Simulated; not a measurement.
# Al8F24, a composed functional: a self-consistent calculation at fixed positions

Program: an electronic-structure code (development build), plane waves with its own PAW datasets. The cell is strained, with displaced atoms. It was generated, and needn't be a real material.

## Input

Lengths are in Å, energies in eV and positions fractional. Keys for the starting density, mixing and convergence are left out.

```yaml
crystal:
  lattice:
    - [-0.058256, -8.747014, -0.037828]
    - [-0.141813, -3.034088, -7.823105]
    - [5.078308, -0.098047, -0.016419]
  atoms:
    - { symbol: Al, position: [0.880045, 0.385936, 0.975049] }
    - { symbol: Al, position: [0.378566, 0.882729, 0.969546] }
    - { symbol: Al, position: [0.379359, 0.387617, 0.477706] }
    - { symbol: Al, position: [0.876463, 0.88473, 0.479147] }
    - { symbol: Al, position: [0.125061, 0.118454, 0.527678] }
    - { symbol: Al, position: [0.616743, 0.619514, 0.514364] }
    - { symbol: Al, position: [0.618161, 0.115414, 0.032878] }
    - { symbol: Al, position: [0.115038, 0.622309, 0.026686] }
    - { symbol: F, position: [0.224047, 0.997684, 0.220296] }
    - { symbol: F, position: [0.711938, 0.503385, 0.215398] }
    - { symbol: F, position: [0.704893, 0.005822, 0.712228] }
    - { symbol: F, position: [0.21066, 0.494967, 0.723222] }
    - { symbol: F, position: [0.779763, 0.223284, 0.000972] }
    - { symbol: F, position: [0.287394, 0.715349, 0.010346] }
    - { symbol: F, position: [0.291135, 0.218959, 0.502859] }
    - { symbol: F, position: [0.786045, 0.714477, 0.505202] }
    - { symbol: F, position: [0.003534, 0.283334, 0.29396] }
    - { symbol: F, position: [0.507868, 0.785379, 0.289805] }
    - { symbol: F, position: [0.502814, 0.287407, 0.777599] }
    - { symbol: F, position: [0.997949, 0.781953, 0.786193] }
    - { symbol: F, position: [0.041517, 0.244053, 0.774205] }
    - { symbol: F, position: [0.533215, 0.756688, 0.791699] }
    - { symbol: F, position: [0.537068, 0.25013, 0.279641] }
    - { symbol: F, position: [0.032077, 0.760673, 0.290387] }
    - { symbol: F, position: [0.956531, 0.037258, 0.498313] }
    - { symbol: F, position: [0.464933, 0.537384, 0.497377] }
    - { symbol: F, position: [0.467184, 0.034659, 0.990961] }
    - { symbol: F, position: [0.961496, 0.530824, 0.988653] }
    - { symbol: F, position: [0.748099, 0.46788, 0.717872] }
    - { symbol: F, position: [0.256506, 0.967174, 0.722159] }
    - { symbol: F, position: [0.25115, 0.467186, 0.202178] }
    - { symbol: F, position: [0.753055, 0.968054, 0.198276] }
kpoints:
  mp_grid: { grid: [3, 3, 4], shift: [0.5, 0.0, 0.0] }
magnetization:
  spin_polarized: false
scf:
  occupations: { method: fermi_dirac }
  lower_state_search: "off"
hamiltonian:
  pseudopotentials: { kind: paw }
  xc:
    exchange: { pbe: { weight: 1.0, kappa: 1.07, mu: 0.1716 } }
    correlation: pbe
basis:
  ecutwfc: 420
```

## Result

- Free energy: -23598.3539 eV per cell, -737.4486 eV per atom (its zero depends on the PAW datasets)
- Energy extrapolated to zero smearing: -23598.3539 eV per cell
- Valence electrons: 192
- k-points at the start of the run: 19
- Spin: not polarised

Electrons near each atom are the smooth valence density's integral over a sphere (radii in Å: Al 1.40, F 0.96). The spheres may overlap, only waves up to 11 Å⁻¹ are summed, and the values aren't ionic charges.

| Atom | Electrons |
|---|---|
| Al 1 | 5.06 |
| Al 2 | 5.66 |
| Al 3 | 4.88 |
| Al 4 | 5.15 |
| Al 5 | 5.14 |
| Al 6 | 5.04 |
| Al 7 | 5.66 |
| Al 8 | 4.86 |
| F 9 | 6.81 |
| F 10 | 6.82 |
| F 11 | 6.80 |
| F 12 | 6.80 |
| F 13 | 6.79 |
| F 14 | 6.79 |
| F 15 | 6.80 |
| F 16 | 6.79 |
| F 17 | 6.79 |
| F 18 | 6.80 |
| F 19 | 6.79 |
| F 20 | 6.80 |
| F 21 | 6.90 |
| F 22 | 6.89 |
| F 23 | 6.89 |
| F 24 | 6.89 |
| F 25 | 6.86 |
| F 26 | 6.89 |
| F 27 | 6.88 |
| F 28 | 6.89 |
| F 29 | 6.87 |
| F 30 | 6.91 |
| F 31 | 6.87 |
| F 32 | 6.90 |

Long-wave Fourier components of the smooth valence density, as the integral over the cell of the density times exp(-iG·r), in electrons:

| h k l | d, Å | Re | Im |
|---|---|---|---|
| 1 0 0 | 8.140 | -1.85 | 0.81 |
| 0 1 0 | 7.810 | 0.33 | -0.39 |
| 1 1 0 | 7.075 | -1.19 | -0.03 |
| 0 0 1 | 5.079 | 0.53 | 1.12 |
| 1 -1 0 | 4.823 | -0.30 | -0.19 |
| 1 0 1 | 4.341 | -0.69 | 0.04 |
| 2 1 0 | 4.314 | -0.57 | 1.54 |
| 0 1 -1 | 4.282 | -1.32 | 1.02 |
| 1 0 -1 | 4.277 | -0.99 | -0.40 |
| 0 1 1 | 4.234 | 0.55 | 0.53 |
| 1 2 0 | 4.165 | 0.42 | 0.17 |
| 1 1 1 | 4.131 | 0.41 | -2.34 |
| 1 1 -1 | 4.120 | -1.00 | 3.55 |
| 2 0 0 | 4.070 | 0.34 | -0.06 |

This state isn't known to be the ground state.
